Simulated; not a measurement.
# Li2P2H4O4, PBE: a self-consistent calculation at fixed positions

Program: an electronic-structure code (development build), plane waves with its own PAW datasets. The cell matches entry 2014097 of the Crystallography Open Database, at 1.022 times its volume per atom.

## Input

Lengths are in Å, energies in eV and positions fractional. Keys for the starting density, mixing and convergence are left out.

```yaml
crystal:
  lattice:
    - [0.0, 5.348731, 0.0]
    - [4.711349, -2.674365, 0.0]
    - [2.064751, 0.0, -6.258248]
  atoms:
    - { symbol: Li, position: [0.2503, 0.0, 0.0] }
    - { symbol: Li, position: [0.7497, 0.0, 0.0] }
    - { symbol: P, position: [0.80832, 0.61664, 0.73192] }
    - { symbol: P, position: [0.19168, 0.38336, 0.26808] }
    - { symbol: H, position: [0.663, 0.692, 0.581] }
    - { symbol: H, position: [0.971, 0.308, 0.419] }
    - { symbol: H, position: [0.337, 0.308, 0.419] }
    - { symbol: H, position: [0.029, 0.692, 0.581] }
    - { symbol: O, position: [0.9156, 0.8312, 0.8565] }
    - { symbol: O, position: [0.0844, 0.1688, 0.1435] }
    - { symbol: O, position: [0.6438, 0.2876, 0.8444] }
    - { symbol: O, position: [0.3562, 0.7124, 0.1556] }
kpoints:
  mp_grid: { grid: [4, 4, 3], shift: [0.0, 0.0, 0.5] }
magnetization:
  spin_polarized: false
scf:
  occupations: { method: fermi_dirac }
  lower_state_search: "off"
hamiltonian:
  pseudopotentials: { kind: paw }
  xc: pbe
basis:
  ecutwfc: 420
```

## Result

- Free energy: -4260.2570 eV per cell, -355.0214 eV per atom (its zero depends on the PAW datasets)
- Energy extrapolated to zero smearing: -4260.2570 eV per cell
- Valence electrons: 44
- k-points at the start of the run: 17
- Spin: not polarised

Electrons near each atom are the smooth valence density's integral over a sphere (radii in Å: Li 1.40, P 1.39, H 0.66, O 0.95). The spheres may overlap, only waves up to 11 Å⁻¹ are summed, and the values aren't ionic charges.

| Atom | Electrons |
|---|---|
| Li 1 | 3.61 |
| Li 2 | 3.61 |
| P 3 | 8.19 |
| P 4 | 8.19 |
| H 5 | 0.82 |
| H 6 | 0.82 |
| H 7 | 0.82 |
| H 8 | 0.82 |
| O 9 | 5.94 |
| O 10 | 5.94 |
| O 11 | 5.93 |
| O 12 | 5.93 |

Long-wave Fourier components of the smooth valence density, as the integral over the cell of the density times exp(-iG·r), in electrons:

| h k l | d, Å | Re | Im |
|---|---|---|---|
| 0 0 1 | 6.258 | 14.5 | 0.00 |
| 1 0 0 | 4.591 | 5.59 | 0.00 |
| 1 -1 0 | 4.591 | 5.59 | 0.00 |
| 0 1 0 | 4.474 | 1.77 | 0.00 |
| 0 1 1 | 4.339 | 3.88 | 0.00 |
| 1 0 1 | 4.023 | -15.2 | 0.00 |
| 1 -1 -1 | 4.023 | -15.2 | 0.00 |
| 1 -1 1 | 3.447 | 15.7 | 0.00 |
| 1 0 -1 | 3.447 | 15.7 | 0.00 |
| 0 1 -1 | 3.196 | 9.43 | 0.00 |
| 0 0 2 | 3.129 | -3.72 | 0.00 |
| 0 1 2 | 3.052 | 8.76 | 0.00 |
| 1 0 2 | 2.804 | -9.38 | 0.00 |
| 1 -1 -2 | 2.804 | -9.38 | 0.00 |

This state isn't known to be the ground state.
